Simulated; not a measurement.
# WSr2O6Co, revPBE: a self-consistent calculation at fixed positions

Program: an electronic-structure code (development build), plane waves with its own PAW datasets. The cell is strained, with displaced atoms. It was generated, and needn't be a real material.

## Input

Lengths are in Å, energies in eV and positions fractional. Keys for the starting density, mixing and convergence are left out.

```yaml
crystal:
  lattice:
    - [-0.022669, 3.983126, 3.929497]
    - [4.012986, -0.035469, 3.942297]
    - [3.98626, 3.9692, -0.008743]
  atoms:
    - { symbol: W, position: [0.024352, 0.023261, 0.957769] }
    - { symbol: Sr, position: [0.265229, 0.28034, 0.193305] }
    - { symbol: Sr, position: [0.701179, 0.780786, 0.762819] }
    - { symbol: O, position: [0.737609, 0.28745, 0.233335] }
    - { symbol: O, position: [0.286102, 0.781557, 0.215498] }
    - { symbol: O, position: [0.270864, 0.7825, 0.73461] }
    - { symbol: O, position: [0.726968, 0.285591, 0.719829] }
    - { symbol: O, position: [0.272853, 0.26863, 0.709718] }
    - { symbol: O, position: [0.708402, 0.802309, 0.289545] }
    - { symbol: Co, position: [0.483692, 0.490753, 0.51647] }
kpoints:
  mp_grid: { grid: [4, 4, 4], shift: [0.5, 0.5, 0.5] }
magnetization:
  spin_polarized: false
scf:
  occupations: { method: fermi_dirac }
  lower_state_search: "off"
hamiltonian:
  pseudopotentials: { kind: paw }
  xc: revpbe
basis:
  ecutwfc: 420
```

## Result

- Free energy: -26038.6288 eV per cell, -2603.8629 eV per atom (its zero depends on the PAW datasets)
- Energy extrapolated to zero smearing: -26038.5510 eV per cell
- Valence electrons: 87
- k-points at the start of the run: 32
- Spin: not polarised

Electrons near each atom are the smooth valence density's integral over a sphere (radii in Å: W 1.40, Sr 1.40, O 0.95, Co 1.39). The spheres may overlap, only waves up to 11 Å⁻¹ are summed, and the values aren't ionic charges.

| Atom | Electrons |
|---|---|
| W 1 | 12.78 |
| Sr 2 | 8.05 |
| Sr 3 | 8.10 |
| O 4 | 5.65 |
| O 5 | 5.67 |
| O 6 | 5.76 |
| O 7 | 5.71 |
| O 8 | 5.83 |
| O 9 | 5.61 |
| Co 10 | 17.90 |

Long-wave Fourier components of the smooth valence density, as its integral over the cell times exp(-iG·r), in electrons:

| h k l | d, Å | Re | Im |
|---|---|---|---|
| 0 1 0 | 4.626 | -3.70 | -2.49 |
| 1 0 0 | 4.606 | -12.6 | -3.16 |
| 0 0 1 | 4.585 | -4.31 | 4.41 |
| 1 1 1 | 4.572 | -3.81 | -1.55 |
| 0 1 1 | 4.011 | 20.7 | 0.13 |
| 1 0 1 | 3.994 | 21.7 | -2.24 |
| 1 1 0 | 3.940 | 20.2 | -2.81 |
| 1 -1 0 | 2.848 | 18.0 | 2.16 |
| 1 1 2 | 2.813 | 17.5 | 0.35 |
| 0 1 -1 | 2.812 | 17.9 | -0.75 |
| 1 2 1 | 2.812 | 19.5 | 3.05 |
| 1 0 -1 | 2.809 | 17.5 | -1.89 |
| 2 1 1 | 2.797 | 18.3 | 2.17 |
| 0 2 1 | 2.424 | -4.15 | -1.35 |

This state isn't known to be the ground state.
